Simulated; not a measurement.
# B3Sn3Fe3, a composed functional +U: a self-consistent calculation at fixed positions

Program: an electronic-structure code (development build), plane waves with its own PAW datasets. The cell is a known structure type with other elements put in, at an estimated volume. It was generated, and needn't be a real material.

## Input

Lengths are in Å, energies in eV and positions fractional. Keys for the starting density, mixing and convergence are left out.

```yaml
crystal:
  lattice:
    - [3.23174294, 5.59753909, 0.0]
    - [-3.23174294, 5.59753909, 0.0]
    - [0.0, 0.0, 3.46223562]
  atoms:
    - { symbol: B, position: [0.0, 0.0, 0.5] }
    - { symbol: Sn, position: [0.6, 0.4, 0.0] }
    - { symbol: Sn, position: [0.4, 0.0, 0.0] }
    - { symbol: Sn, position: [0.0, 0.6, 0.0] }
    - { symbol: Fe, position: [0.256, 0.744, 0.5] }
    - { symbol: Fe, position: [0.744, 0.0, 0.5] }
    - { symbol: Fe, position: [0.0, 0.256, 0.5] }
    - { symbol: B, position: [0.3333, 0.3334, 0.5] }
    - { symbol: B, position: [0.6667, 0.6666, 0.5] }
kpoints:
  mp_grid: { grid: [3, 3, 5], shift: [0.0, 0.0, 0.0] }
magnetization:
  spin_polarized: false
scf:
  occupations: { method: fermi_dirac }
  lower_state_search: "off"
hamiltonian:
  pseudopotentials: { kind: paw }
  xc:
    exchange: { pbe: { weight: 1.0, kappa: 0.695, mu: 0.1197 } }
    correlation: { pbe: { weight: 1.0, beta: 0.0428 } }
  hubbard:
    projectors: all-electron-ortho-atomic
    sites: [{ species: Fe, l: d, u: 7.61, j: 0.62 }]
basis:
  ecutwfc: 420
```

## Result

- Free energy: -31615.7276 eV per cell, -3512.8586 eV per atom (its zero depends on the PAW datasets)
- Energy extrapolated to zero smearing: -31615.6429 eV per cell
- Valence electrons: 99
- k-points at the start of the run: 12
- Spin: not polarised

Electrons near each atom are the smooth valence density's integral over a sphere (radii in Å: B 1.15, Sn 1.40, Fe 1.40). The spheres may overlap, only waves up to 11 Å⁻¹ are summed, and the values aren't ionic charges.

| Atom | Electrons |
|---|---|
| B 1 | 4.54 |
| Sn 2 | 12.24 |
| Sn 3 | 12.24 |
| Sn 4 | 12.24 |
| Fe 5 | 16.24 |
| Fe 6 | 16.24 |
| Fe 7 | 16.24 |
| B 8 | 2.53 |
| B 9 | 2.53 |

Eigenvalues of the Hubbard occupation matrices (for one spin):

- Fe 5 3d: 0.42 0.55 0.84 0.84 0.93
- Fe 6 3d: 0.40 0.59 0.83 0.84 0.92
- Fe 7 3d: 0.42 0.55 0.84 0.84 0.93

Long-wave Fourier components of the smooth valence density, as its integral over the cell times exp(-iG·r), in electrons:

| h k l | d, Å | Re | Im |
|---|---|---|---|
| 0 1 0 | 5.598 | 6.24 | 0.00 |
| 1 0 0 | 5.598 | 6.24 | 0.00 |
| 1 1 0 | 5.598 | 6.24 | 0.00 |
| 0 0 1 | 3.462 | -15.0 | 0.00 |
| 1 2 0 | 3.232 | -19.6 | 6.55 |
| 1 -1 0 | 3.232 | -19.6 | 6.55 |
| 2 1 0 | 3.232 | -19.6 | -6.54 |
| 0 1 1 | 2.945 | -15.6 | 0.00 |
| 0 1 -1 | 2.945 | -15.6 | 0.00 |
| 1 0 1 | 2.945 | -15.6 | 0.00 |
| 1 0 -1 | 2.945 | -15.6 | 0.00 |
| 1 1 1 | 2.945 | -15.6 | 0.00 |
| 1 1 -1 | 2.945 | -15.6 | 0.00 |
| 0 2 0 | 2.799 | 1.47 | 0.00 |

A later search on this cell and these settings reached a lower state, so the state above isn't the ground state.
